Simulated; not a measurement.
# F6Cr2Rb2, a composed functional +U: a self-consistent calculation at fixed positions

Program: an electronic-structure code (development build), plane waves with its own PAW datasets. The cell is a known structure type with other elements put in, at an estimated volume. It was generated, and needn't be a real material.

## Input

Lengths are in Å, energies in eV and positions fractional. Keys for the starting density, mixing and convergence are left out.

```yaml
crystal:
  lattice:
    - [-0.38075131, 5.9102075, 0.0]
    - [2.76641257, 2.95510424, 4.35187032]
    - [2.76641257, 2.95510424, -4.35187032]
  atoms:
    - { symbol: F, position: [0.963, 0.239, 0.239] }
    - { symbol: F, position: [0.037, 0.761, 0.761] }
    - { symbol: F, position: [0.5, 0.2305, 0.7695] }
    - { symbol: F, position: [0.5, 0.7695, 0.2305] }
    - { symbol: F, position: [0.442, 0.278, 0.278] }
    - { symbol: F, position: [0.558, 0.722, 0.722] }
    - { symbol: Cr, position: [0.5, 0.5, 0.5] }
    - { symbol: Rb, position: [0.0, 0.2516, 0.7484] }
    - { symbol: Rb, position: [0.0, 0.7484, 0.2516] }
    - { symbol: Cr, position: [0.5, 0.0, 0.0] }
kpoints:
  mp_grid: { grid: [4, 4, 4], shift: [0.5, 0.0, 0.0] }
magnetization:
  spin_polarized: false
scf:
  occupations: { method: fermi_dirac }
  lower_state_search: "off"
hamiltonian:
  pseudopotentials: { kind: paw }
  xc: { exchange: { b88: 0.14, rpw86: 0.86 }, correlation: pbesol }
  hubbard:
    projectors: all-electron-ortho-atomic
    sites: [{ species: Cr, l: d, u: 2.87, j: 0.48 }]
basis:
  ecutwfc: 420
```

## Result

- Free energy: -18318.2413 eV per cell, -1831.8241 eV per atom (its zero depends on the PAW datasets)
- Energy extrapolated to zero smearing: -18318.1906 eV per cell
- Valence electrons: 88
- k-points at the start of the run: 20
- Spin: not polarised

Electrons near each atom are the smooth valence density's integral over a sphere (radii in Å: F 0.96, Cr 1.40, Rb 1.40). The spheres may overlap, only waves up to 11 Å⁻¹ are summed, and the values aren't ionic charges.

| Atom | Electrons |
|---|---|
| F 1 | 6.70 |
| F 2 | 6.70 |
| F 3 | 6.71 |
| F 4 | 6.71 |
| F 5 | 6.73 |
| F 6 | 6.73 |
| Cr 7 | 13.27 |
| Rb 8 | 7.47 |
| Rb 9 | 7.47 |
| Cr 10 | 13.29 |

Eigenvalues of the Hubbard occupation matrices (for one spin):

- Cr 7 3d: 0.07 0.16 0.17 0.95 0.97
- Cr 10 3d: 0.09 0.10 0.14 0.97 0.99

Long-wave Fourier components of the smooth valence density, as the integral over the cell of the density times exp(-iG·r), in electrons:

| h k l | d, Å | Re | Im |
|---|---|---|---|
| 1 0 1 | 4.889 | -0.27 | 0.00 |
| 1 1 0 | 4.889 | -0.27 | 0.00 |
| 0 0 1 | 4.885 | 0.06 | 0.00 |
| 0 1 0 | 4.885 | 0.06 | 0.00 |
| 0 1 -1 | 4.352 | 23.3 | 0.00 |
| 1 0 0 | 4.317 | -22.5 | 0.00 |
| 1 1 1 | 4.048 | -22.0 | 0.00 |
| 1 1 -1 | 3.065 | -16.2 | 0.00 |
| 1 -1 1 | 3.065 | -16.2 | 0.00 |
| 1 0 2 | 2.964 | -15.4 | 0.00 |
| 1 2 0 | 2.964 | -15.4 | 0.00 |
| 2 1 1 | 2.955 | 18.6 | 0.00 |
| 0 1 1 | 2.951 | 16.5 | 0.00 |
| 1 2 -1 | 2.604 | 4.85 | 0.00 |

A later search on this cell and these settings reached a state 47 meV per atom lower, so the state above isn't the ground state. Spin polarisation was switched off, and a magnetic state may lie much lower.
